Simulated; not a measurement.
# LuNi5, revPBE with spin-orbit coupling: a self-consistent calculation at fixed positions

Program: an electronic-structure code (development build), plane waves with its own PAW datasets. The cell is strained, with displaced atoms. It was generated, and needn't be a real material.

## Input

Lengths are in Å, energies in eV and positions fractional. Keys for the starting density, mixing and convergence are left out.

```yaml
crystal:
  lattice:
    - [4.691066, 0.021747, 0.10113]
    - [-2.3267, 4.162163, -0.06719]
    - [0.083034, -0.015762, 3.90951]
  atoms:
    - { symbol: Lu, position: [0.985882, 0.956761, 0.96088] }
    - { symbol: Ni, position: [0.47415, 0.956445, 0.458855], spin: 2, spin_axis: [0.02123, -0.00403, 0.99977] }
    - { symbol: Ni, position: [0.474525, 0.470536, 0.529443], spin: 2, spin_axis: [0.02123, -0.00403, 0.99977] }
    - { symbol: Ni, position: [0.998845, 0.497123, 0.553927], spin: 2, spin_axis: [0.02123, -0.00403, 0.99977] }
    - { symbol: Ni, position: [0.305916, 0.631142, 0.03894], spin: 2, spin_axis: [0.02123, -0.00403, 0.99977] }
    - { symbol: Ni, position: [0.679562, 0.363871, 0.040328], spin: 2, spin_axis: [0.02123, -0.00403, 0.99977] }
kpoints:
  mp_grid: { grid: [5, 4, 5], shift: [0.5, 0.0, 0.0] }
magnetization:
  noncollinear: true
  spin_orbit: true
scf:
  occupations: { method: fermi_dirac }
hamiltonian:
  pseudopotentials: { kind: paw_fr }
  xc: revpbe
basis:
  ecutwfc: 420
```

## Result

- Free energy: -43977.1693 eV per cell, -7329.5282 eV per atom (its zero depends on the PAW datasets)
- Energy extrapolated to zero smearing: -43977.0541 eV per cell
- Valence electrons: 115
- k-points at the start of the run: 100
- Spin: spinor wavefunctions
- Total spin moment of the cell: about (0.0, 0.0, 1.1) μB

Electrons near each atom are the smooth valence density's integral over a sphere (radii in Å: Lu 1.40, Ni 1.38). The spheres may overlap, only waves up to 11 Å⁻¹ are summed, and the values aren't ionic charges. The spin moments are the program's own, under a smooth weight round each atom that overlaps its neighbours', so an atom can show some of a neighbour's spin and they needn't add up to the total.

| Atom | Electrons | Spin moment (x, y, z), μB |
|---|---|---|
| Lu 1 | 23.05 | 0.00, 0.00, -0.02 |
| Ni 2 | 18.09 | 0.01, 0.00, 0.30 |
| Ni 3 | 18.12 | 0.01, 0.00, 0.24 |
| Ni 4 | 18.19 | 0.01, 0.00, 0.24 |
| Ni 5 | 18.25 | 0.00, 0.00, 0.22 |
| Ni 6 | 18.10 | 0.00, 0.00, 0.18 |

Long-wave Fourier components of the smooth valence density, as its integral over the cell times exp(-iG·r), in electrons:

| h k l | d, Å | Re | Im |
|---|---|---|---|
| 0 1 0 | 4.173 | -17.0 | 6.16 |
| 1 0 0 | 4.104 | -6.92 | -3.59 |
| 1 -1 0 | 4.071 | -8.77 | -2.56 |
| 0 0 1 | 3.907 | 4.64 | 1.27 |
| 1 -1 1 | 2.879 | 18.2 | 3.72 |
| 1 0 1 | 2.878 | 18.8 | 17.1 |
| 0 1 -1 | 2.864 | 11.2 | 5.07 |
| 0 1 1 | 2.840 | 11.5 | 1.44 |
| 1 0 -1 | 2.784 | 19.5 | -6.81 |
| 1 -1 -1 | 2.762 | 15.8 | -12.5 |
| 1 1 0 | 2.402 | 24.8 | 5.24 |
| 1 -2 0 | 2.382 | 25.1 | 0.56 |
| 2 -1 0 | 2.344 | 26.2 | -0.52 |
| 0 2 0 | 2.086 | 38.9 | 16.6 |

This state isn't known to be the ground state.
